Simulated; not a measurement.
# ReMgSr2O6, PBE +U: a self-consistent calculation at fixed positions

Program: an electronic-structure code (development build), plane waves with its own PAW datasets. The cell is a known structure type with other elements put in, at an estimated volume. It was generated, and needn't be a real material.

## Input

Lengths are in Å, energies in eV and positions fractional. Keys for the starting density, mixing and convergence are left out.

```yaml
crystal:
  lattice:
    - [0.0, 4.0373159, 4.0373159]
    - [4.0373159, 0.0, 4.0373159]
    - [4.0373159, 4.0373159, 0.0]
  symmetry: { detect: false, time_reversal: true }
  atoms:
    - { symbol: Re, position: [0.0, 0.0, 0.0], spin: 1.0 }
    - { symbol: Mg, position: [0.5, 0.5, 0.5] }
    - { symbol: Sr, position: [0.25, 0.25, 0.25] }
    - { symbol: Sr, position: [0.75, 0.75, 0.75] }
    - { symbol: O, position: [0.760073778, 0.239926222, 0.239926222] }
    - { symbol: O, position: [0.239926222, 0.760073778, 0.760073778] }
    - { symbol: O, position: [0.239926222, 0.760073778, 0.239926222] }
    - { symbol: O, position: [0.760073778, 0.239926222, 0.760073778] }
    - { symbol: O, position: [0.239926222, 0.239926222, 0.760073778] }
    - { symbol: O, position: [0.760073778, 0.760073778, 0.239926222] }
kpoints:
  mp_grid: { grid: [4, 4, 4], shift: [0.0, 0.0, 0.0] }
magnetization:
  spin_polarized: true
scf:
  occupations: { method: fermi_dirac }
hamiltonian:
  pseudopotentials: { kind: paw }
  xc: pbe
  hubbard:
    projectors: all-electron-ortho-atomic
    sites: [{ species: Re, l: d, u_eff: 3.02 }]
basis:
  ecutwfc: 420
```

## Result

- Free energy: -23291.1654 eV per cell, -2329.1165 eV per atom (its zero depends on the PAW datasets)
- Energy extrapolated to zero smearing: -23291.1407 eV per cell
- Valence electrons: 81
- k-points at the start of the run: 36
- Spin: collinear
- Total spin moment of the cell: about 1.0 μB

Electrons near each atom are the smooth valence density's integral over a sphere (radii in Å: Re 1.40, Mg 1.40, Sr 1.40, O 0.95). The spheres may overlap, only waves up to 11 Å⁻¹ are summed, and the values aren't ionic charges. The spin moments are the program's own, from other spheres that don't overlap.

| Atom | Electrons | Spin moment, μB |
|---|---|---|
| Re 1 | 14.52 | 0.50 |
| Mg 2 | 9.55 | 0.00 |
| Sr 3 | 7.98 | 0.01 |
| Sr 4 | 7.98 | 0.01 |
| O 5 | 5.72 | 0.01 |
| O 6 | 5.72 | 0.01 |
| O 7 | 5.72 | 0.01 |
| O 8 | 5.72 | 0.01 |
| O 9 | 5.72 | 0.01 |
| O 10 | 5.72 | 0.01 |

Eigenvalues of the Hubbard occupation matrices (spin up; spin down):

- Re 1 5d: 0.43 0.43 0.51 0.51 0.89; 0.35 0.39 0.39 0.42 0.42

Long-wave Fourier components of the smooth valence density, as its integral over the cell times exp(-iG·r), in electrons:

| h k l | d, Å | Re | Im |
|---|---|---|---|
| 0 0 1 | 4.662 | 4.83 | 0.00 |
| 0 1 0 | 4.662 | 4.84 | 0.00 |
| 1 0 0 | 4.662 | 4.84 | 0.00 |
| 1 1 1 | 4.662 | 4.84 | 0.00 |
| 0 1 1 | 4.037 | 16.3 | 0.00 |
| 1 0 1 | 4.037 | 16.3 | 0.00 |
| 1 1 0 | 4.037 | 16.3 | 0.00 |
| 0 1 -1 | 2.855 | 14.5 | 0.00 |
| 1 0 -1 | 2.855 | 14.5 | 0.00 |
| 1 1 2 | 2.855 | 14.5 | 0.00 |
| 1 2 1 | 2.855 | 14.6 | 0.00 |
| 1 -1 0 | 2.855 | 14.6 | 0.00 |
| 2 1 1 | 2.855 | 14.6 | 0.00 |
| 1 1 -1 | 2.435 | -0.74 | 0.00 |

This state isn't known to be the ground state.
